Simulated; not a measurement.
# CeGe2Pd2, PBE: a self-consistent calculation at fixed positions

Program: an electronic-structure code (development build), plane waves with its own PAW datasets. The cell is a crystal's, with a point defect. It was generated, and needn't be a real material.

## Input

Lengths are in Å, energies in eV and positions fractional. Keys for the starting density, mixing and convergence are left out.

```yaml
crystal:
  lattice:
    - [-0.067399, 4.239443, 0.018292]
    - [4.351943, -0.067399, -0.01082]
    - [2.154901, 2.064671, -5.126093]
  atoms:
    - { symbol: Ce, position: [0.001348, 0.992625, 0.002974] }
    - { symbol: Ge, position: [0.374909, 0.374428, 0.25207] }
    - { symbol: Ge, position: [0.621551, 0.620624, 0.753835] }
    - { symbol: Pd, position: [0.754317, 0.25155, 0.497089] }
    - { symbol: Pd, position: [0.242375, 0.754908, 0.501877] }
kpoints:
  mp_grid: { grid: [5, 5, 4], shift: [0.0, 0.5, 0.5] }
magnetization:
  spin_polarized: false
scf:
  occupations: { method: fermi_dirac }
  lower_state_search: "off"
hamiltonian:
  pseudopotentials: { kind: paw }
  xc: pbe
basis:
  ecutwfc: 420
```

## Result

- Free energy: -29115.1924 eV per cell, -5823.0385 eV per atom (its zero depends on the PAW datasets)
- Energy extrapolated to zero smearing: -29115.0596 eV per cell
- Valence electrons: 76
- k-points at the start of the run: 50
- Spin: not polarised

Electrons near each atom are the smooth valence density's integral over a sphere (radii in Å: Ce 1.40, Ge 1.40, Pd 1.40). The spheres may overlap, only waves up to 11 Å⁻¹ are summed, and the values aren't ionic charges.

| Atom | Electrons |
|---|---|
| Ce 1 | 9.25 |
| Ge 2 | 13.26 |
| Ge 3 | 13.22 |
| Pd 4 | 17.50 |
| Pd 5 | 17.49 |

Long-wave Fourier components of the smooth valence density, as the integral over the cell of the density times exp(-iG·r), in electrons:

| h k l | d, Å | Re | Im |
|---|---|---|---|
| 0 0 1 | 5.130 | -22.3 | -0.26 |
| 0 1 1 | 4.012 | -9.65 | 0.25 |
| 0 1 0 | 3.998 | -8.93 | 0.06 |
| 1 0 0 | 3.928 | -8.16 | -0.22 |
| 1 0 1 | 3.905 | -9.59 | -0.07 |
| 1 -1 0 | 3.084 | 0.54 | -1.08 |
| 1 1 1 | 2.989 | 0.45 | 0.40 |
| 0 1 2 | 2.695 | 17.4 | -0.26 |
| 0 1 -1 | 2.682 | 16.3 | 0.66 |
| 1 0 -1 | 2.672 | 15.0 | 0.40 |
| 1 -1 -1 | 2.654 | 24.5 | 0.45 |
| 1 0 2 | 2.651 | 16.4 | -0.49 |
| 1 -1 1 | 2.632 | 24.3 | 0.45 |
| 1 1 0 | 2.586 | 24.1 | -0.07 |

This state isn't known to be the ground state. Spin polarisation was switched off, and a magnetic state may lie much lower.
